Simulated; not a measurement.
# GaSnY2Au2, r2SCAN: a self-consistent calculation at fixed positions

Program: an electronic-structure code (development build), plane waves with its own PAW datasets. The cell is a crystal's, with a point defect. It was generated, and needn't be a real material.

## Input

Lengths are in Å, energies in eV and positions fractional. Keys for the starting density, mixing and convergence are left out.

```yaml
crystal:
  lattice:
    - [2.284281, 4.028155, -0.067172]
    - [-2.363573, 4.073934, 0.032426]
    - [-0.158406, -0.031906, 7.618208]
  atoms:
    - { symbol: Ga, position: [0.684984, 0.629405, 0.475915] }
    - { symbol: Sn, position: [0.339182, 0.326943, 0.953171] }
    - { symbol: "Y", position: [0.934178, 0.017582, 0.284053] }
    - { symbol: "Y", position: [0.060849, 0.984591, 0.746871] }
    - { symbol: Au, position: [0.655049, 0.719616, 0.10328] }
    - { symbol: Au, position: [0.371014, 0.324069, 0.573139] }
kpoints:
  mp_grid: { grid: [5, 5, 3], shift: [0.5, 0.5, 0.0] }
magnetization:
  spin_polarized: false
scf:
  occupations: { method: fermi_dirac }
  lower_state_search: "off"
hamiltonian:
  pseudopotentials: { kind: paw }
  xc: r2scan
basis:
  ecutwfc: 500
```

## Result

- Free energy: -43879.9071 eV per cell, -7313.3178 eV per atom (its zero depends on the PAW datasets)
- Energy extrapolated to zero smearing: -43879.8680 eV per cell
- Valence electrons: 87
- k-points at the start of the run: 38
- Spin: not polarised

Electrons near each atom are the smooth valence density's integral over a sphere (radii in Å: Ga 1.40, Sn 1.40, Y 1.40, Au 1.40). The spheres may overlap, only waves up to 11 Å⁻¹ are summed, and the values aren't ionic charges.

| Atom | Electrons |
|---|---|
| Ga 1 | 12.05 |
| Sn 2 | 12.37 |
| Y 3 | 8.80 |
| Y 4 | 8.82 |
| Au 5 | 17.94 |
| Au 6 | 17.94 |

Long-wave Fourier components of the smooth valence density, as its integral over the cell times exp(-iG·r), in electrons:

| h k l | d, Å | Re | Im |
|---|---|---|---|
| 0 0 1 | 7.613 | -3.85 | -0.77 |
| 0 1 0 | 4.064 | -7.41 | -0.20 |
| 1 1 0 | 4.050 | -11.2 | 2.64 |
| 1 0 0 | 3.995 | -14.8 | 2.72 |
| 0 0 2 | 3.806 | 17.6 | -13.6 |
| 0 1 1 | 3.635 | 20.2 | 5.21 |
| 1 0 -1 | 3.598 | -19.6 | 0.63 |
| 1 1 -1 | 3.589 | 6.02 | -5.64 |
| 1 1 1 | 3.562 | -17.0 | 0.67 |
| 0 1 -1 | 3.538 | -11.0 | 7.49 |
| 1 0 1 | 3.479 | 19.3 | 0.23 |
| 0 1 2 | 2.824 | -16.7 | 1.21 |
| 1 0 -2 | 2.814 | -24.3 | -10.4 |
| 1 1 -2 | 2.787 | -18.2 | -6.81 |

This state isn't known to be the ground state.
